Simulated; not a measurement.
# CuHg2Ti, a composed functional: a self-consistent calculation at fixed positions

Program: an electronic-structure code (development build), plane waves with its own PAW datasets. The cell is strained, with displaced atoms. It was generated, and needn't be a real material.

## Input

Lengths are in Å, energies in eV and positions fractional. Keys for the starting density, mixing and convergence are left out.

```yaml
crystal:
  lattice:
    - [-0.026543, 3.143926, 3.07102]
    - [3.083798, -0.015512, 3.059989]
    - [3.079958, 3.129055, -0.011672]
  atoms:
    - { symbol: Cu, position: [0.476622, 0.491316, 0.496161] }
    - { symbol: Hg, position: [0.762472, 0.785334, 0.721033] }
    - { symbol: Hg, position: [0.018058, 0.982873, 0.001276] }
    - { symbol: Ti, position: [0.240432, 0.246471, 0.260845] }
kpoints:
  mp_grid: { grid: [5, 5, 5], shift: [0.5, 0.5, 0.0] }
magnetization:
  spin_polarized: false
scf:
  occupations: { method: fermi_dirac }
  lower_state_search: "off"
hamiltonian:
  pseudopotentials: { kind: paw }
  xc: { exchange: r2scan, correlation: pbe }
basis:
  ecutwfc: 500
```

## Result

- Free energy: -36785.4550 eV per cell, -9196.3637 eV per atom (its zero depends on the PAW datasets)
- Energy extrapolated to zero smearing: -36785.4191 eV per cell
- Valence electrons: 71
- k-points at the start of the run: 63
- Spin: not polarised

Electrons near each atom are the smooth valence density's integral over a sphere (radii in Å: Cu 1.40, Hg 1.40, Ti 1.40). The spheres may overlap, only waves up to 11 Å⁻¹ are summed, and the values aren't ionic charges.

| Atom | Electrons |
|---|---|
| Cu 1 | 18.87 |
| Hg 2 | 19.03 |
| Hg 3 | 19.13 |
| Ti 4 | 10.98 |

Long-wave Fourier components of the smooth valence density, as its integral over the cell times exp(-iG·r), in electrons:

| h k l | d, Å | Re | Im |
|---|---|---|---|
| 1 0 0 | 3.603 | 0.26 | 2.02 |
| 0 1 0 | 3.586 | 1.80 | 6.26 |
| 0 0 1 | 3.581 | -4.62 | 5.24 |
| 1 1 1 | 3.562 | -2.88 | -9.53 |
| 1 0 1 | 3.144 | 7.11 | -0.31 |
| 0 1 1 | 3.095 | 7.27 | 3.31 |
| 1 1 0 | 3.071 | 7.66 | 6.03 |
| 1 -1 0 | 2.216 | 35.4 | 0.65 |
| 0 1 -1 | 2.197 | 34.6 | -1.61 |
| 2 1 1 | 2.197 | 34.3 | 1.98 |
| 1 1 2 | 2.195 | 34.9 | 3.10 |
| 1 0 -1 | 2.188 | 34.7 | -1.03 |
| 1 2 1 | 2.172 | 33.9 | 1.45 |
| 2 0 1 | 1.895 | -3.53 | -7.64 |

This state isn't known to be the ground state.
